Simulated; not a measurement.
# Sr2O6NaOs, PBE: a self-consistent calculation at fixed positions

Program: an electronic-structure code (development build), plane waves with its own PAW datasets. The cell is a known structure type with other elements put in, at an estimated volume. It was generated, and needn't be a real material.

## Input

Lengths are in Å, energies in eV and positions fractional. Keys for the starting density, mixing and convergence are left out.

```yaml
crystal:
  lattice:
    - [0.0, 4.07706, 4.07706]
    - [4.07706, 0.0, 4.07706]
    - [4.07706, 4.07706, 0.0]
  atoms:
    - { symbol: Sr, position: [0.25, 0.25, 0.25] }
    - { symbol: Sr, position: [0.75, 0.75, 0.75] }
    - { symbol: O, position: [0.7744, 0.2256, 0.2256] }
    - { symbol: O, position: [0.2256, 0.7744, 0.2256] }
    - { symbol: O, position: [0.2256, 0.7744, 0.7744] }
    - { symbol: O, position: [0.7744, 0.2256, 0.7744] }
    - { symbol: O, position: [0.2256, 0.2256, 0.7744] }
    - { symbol: O, position: [0.7744, 0.7744, 0.2256] }
    - { symbol: Na, position: [0.5, 0.5, 0.5] }
    - { symbol: Os, position: [0.0, 0.0, 0.0] }
kpoints:
  mp_grid: { grid: [4, 4, 4], shift: [0.0, 0.0, 0.0] }
magnetization:
  spin_polarized: false
scf:
  occupations: { method: cold, width: 0.1932 }
  lower_state_search: "off"
hamiltonian:
  pseudopotentials: { kind: paw }
  xc: pbe
basis:
  ecutwfc: 420
```

## Result

- Free energy: -23368.3700 eV per cell, -2336.8370 eV per atom (its zero depends on the PAW datasets)
- Energy extrapolated to zero smearing: -23368.3586 eV per cell
- Valence electrons: 81
- k-points at the start of the run: 8
- Spin: not polarised

Electrons near each atom are the smooth valence density's integral over a sphere (radii in Å: Sr 1.40, O 0.95, Na 1.40, Os 1.40). The spheres may overlap, only waves up to 11 Å⁻¹ are summed, and the values aren't ionic charges.

| Atom | Electrons |
|---|---|
| Sr 1 | 7.95 |
| Sr 2 | 7.95 |
| O 3 | 5.74 |
| O 4 | 5.74 |
| O 5 | 5.74 |
| O 6 | 5.74 |
| O 7 | 5.74 |
| O 8 | 5.74 |
| Na 9 | 8.73 |
| Os 10 | 16.72 |

Long-wave Fourier components of the smooth valence density, as its integral over the cell times exp(-iG·r), in electrons:

| h k l | d, Å | Re | Im |
|---|---|---|---|
| 0 0 1 | 4.708 | 9.27 | 0.00 |
| 0 1 0 | 4.708 | 9.27 | 0.00 |
| 1 0 0 | 4.708 | 9.27 | 0.00 |
| 1 1 1 | 4.708 | 9.27 | 0.00 |
| 0 1 1 | 4.077 | 17.2 | 0.00 |
| 1 0 1 | 4.077 | 17.2 | 0.00 |
| 1 1 0 | 4.077 | 17.2 | 0.00 |
| 0 1 -1 | 2.883 | 15.8 | 0.00 |
| 1 0 -1 | 2.883 | 15.8 | 0.00 |
| 1 1 2 | 2.883 | 15.8 | 0.00 |
| 1 2 1 | 2.883 | 15.8 | 0.00 |
| 1 -1 0 | 2.883 | 15.8 | 0.00 |
| 2 1 1 | 2.883 | 15.8 | 0.00 |
| 0 1 2 | 2.459 | -0.18 | 0.00 |

This state isn't known to be the ground state.
